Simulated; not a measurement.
# Mo2O4, PBE: a self-consistent calculation at fixed positions

Program: an electronic-structure code (development build), plane waves with its own PAW datasets. The cell is a known structure type with other elements put in, at an estimated volume. It was generated, and needn't be a real material.

## Input

Lengths are in Å, energies in eV and positions fractional. Keys for the starting density, mixing and convergence are left out.

```yaml
crystal:
  lattice:
    - [4.66351774, 0.0, 0.0]
    - [0.0, 4.66351774, 0.0]
    - [0.0, 0.0, 3.0655712]
  atoms:
    - { symbol: Mo, position: [0.0, 0.0, 0.0], spin: 2.0 }
    - { symbol: Mo, position: [0.5, 0.5, 0.5], spin: 2.0 }
    - { symbol: O, position: [0.304, 0.304, 0.0] }
    - { symbol: O, position: [0.696, 0.696, 0.0] }
    - { symbol: O, position: [0.804, 0.196, 0.5] }
    - { symbol: O, position: [0.196, 0.804, 0.5] }
kpoints:
  mp_grid: { grid: [4, 4, 6], shift: [0.0, 0.0, 0.0] }
magnetization:
  spin_polarized: true
scf:
  occupations: { method: fermi_dirac, width: 0.0495 }
hamiltonian:
  pseudopotentials: { kind: paw }
  xc: pbe
basis:
  ecutwfc: 420
```

## Result

- Free energy: -12182.1972 eV per cell, -2030.3662 eV per atom (its zero depends on the PAW datasets)
- Energy extrapolated to zero smearing: -12182.1761 eV per cell
- Valence electrons: 52
- k-points at the start of the run: 24
- Spin: collinear
- Total spin moment of the cell: about 3.1 μB

Electrons near each atom are the smooth valence density's integral over a sphere (radii in Å: Mo 1.40, O 0.95). The spheres may overlap, only waves up to 11 Å⁻¹ are summed, and the values aren't ionic charges. The spin moments are the program's own, from other spheres that don't overlap.

| Atom | Electrons | Spin moment, μB |
|---|---|---|
| Mo 1 | 13.24 | 0.88 |
| Mo 2 | 13.24 | 0.88 |
| O 3 | 5.80 | 0.04 |
| O 4 | 5.80 | 0.04 |
| O 5 | 5.80 | 0.04 |
| O 6 | 5.80 | 0.04 |

Long-wave Fourier components of the smooth valence density, as its integral over the cell times exp(-iG·r), in electrons:

| h k l | d, Å | Re | Im |
|---|---|---|---|
| 1 1 0 | 3.298 | 18.6 | 0.00 |
| 1 -1 0 | 3.298 | 18.6 | 0.00 |
| 0 1 1 | 2.562 | 7.47 | 0.00 |
| 0 1 -1 | 2.562 | 7.47 | 0.00 |
| 1 0 1 | 2.562 | 7.47 | 0.00 |
| 1 0 -1 | 2.562 | 7.47 | 0.00 |
| 1 1 1 | 2.245 | -12.4 | 0.00 |
| 1 1 -1 | 2.245 | -12.4 | 0.00 |
| 1 -1 1 | 2.245 | 12.4 | 0.00 |
| 1 -1 -1 | 2.245 | 12.4 | 0.00 |
| 1 2 0 | 2.086 | 7.62 | 0.00 |
| 1 -2 0 | 2.086 | -7.62 | 0.00 |
| 2 1 0 | 2.086 | 7.62 | 0.00 |
| 2 -1 0 | 2.086 | -7.62 | 0.00 |

This state isn't known to be the ground state.
